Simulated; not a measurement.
# Au4P6, PBE: a self-consistent calculation at fixed positions

Program: an electronic-structure code (development build), plane waves with its own PAW datasets. The cell is strained, with displaced atoms. It was generated, and needn't be a real material.

## Input

Lengths are in Å, energies in eV and positions fractional. Keys for the starting density, mixing and convergence are left out.

```yaml
crystal:
  lattice:
    - [5.989466, 0.034223, 0.099843]
    - [2.952592, -7.307527, 0.142565]
    - [1.430847, 0.065523, -4.56308]
  atoms:
    - { symbol: Au, position: [0.128647, 0.784854, 0.975079] }
    - { symbol: Au, position: [0.892054, 0.200932, 0.00998] }
    - { symbol: Au, position: [0.516273, 0.496781, 0.488633] }
    - { symbol: Au, position: [0.996247, 0.493332, 0.520112] }
    - { symbol: P, position: [0.671032, 0.014975, 0.522437] }
    - { symbol: P, position: [0.305858, 0.00681, 0.470455] }
    - { symbol: P, position: [0.546931, 0.244198, 0.821465] }
    - { symbol: P, position: [0.210929, 0.241834, 0.170554] }
    - { symbol: P, position: [0.443954, 0.756788, 0.198671] }
    - { symbol: P, position: [0.798463, 0.768316, 0.819891] }
kpoints:
  mp_grid: { grid: [4, 3, 4], shift: [0.5, 0.0, 0.5] }
magnetization:
  spin_polarized: false
scf:
  occupations: { method: fermi_dirac }
  lower_state_search: "off"
hamiltonian:
  pseudopotentials: { kind: paw }
  xc: pbe
basis:
  ecutwfc: 420
```

## Result

- Free energy: -57132.4577 eV per cell, -5713.2458 eV per atom (its zero depends on the PAW datasets)
- Energy extrapolated to zero smearing: -57132.4479 eV per cell
- Valence electrons: 106
- k-points at the start of the run: 24
- Spin: not polarised

Electrons near each atom are the smooth valence density's integral over a sphere (radii in Å: Au 1.40, P 1.39). The spheres may overlap, only waves up to 11 Å⁻¹ are summed, and the values aren't ionic charges.

| Atom | Electrons |
|---|---|
| Au 1 | 17.92 |
| Au 2 | 17.90 |
| Au 3 | 17.88 |
| Au 4 | 17.86 |
| P 5 | 4.64 |
| P 6 | 4.68 |
| P 7 | 4.91 |
| P 8 | 4.85 |
| P 9 | 4.83 |
| P 10 | 4.69 |

Long-wave Fourier components of the smooth valence density, as the integral over the cell of the density times exp(-iG·r), in electrons:

| h k l | d, Å | Re | Im |
|---|---|---|---|
| 0 1 0 | 7.322 | -16.4 | -1.26 |
| 1 0 0 | 5.355 | 16.1 | 0.03 |
| 1 1 0 | 5.342 | 19.8 | -2.48 |
| 0 0 1 | 4.585 | -1.04 | 2.05 |
| 1 0 1 | 4.076 | 17.0 | 0.86 |
| 1 1 1 | 4.020 | 15.3 | 0.20 |
| 0 1 -1 | 3.931 | 33.3 | 1.50 |
| 0 1 1 | 3.843 | 27.5 | 0.41 |
| 1 -1 0 | 3.727 | -11.7 | -0.39 |
| 1 2 0 | 3.713 | -7.24 | 2.55 |
| 0 2 0 | 3.661 | -1.03 | -0.77 |
| 1 -1 1 | 3.231 | -2.66 | -0.44 |
| 1 2 1 | 3.149 | -4.39 | -0.58 |
| 1 1 -1 | 3.111 | 26.8 | 2.99 |

This state isn't known to be the ground state.
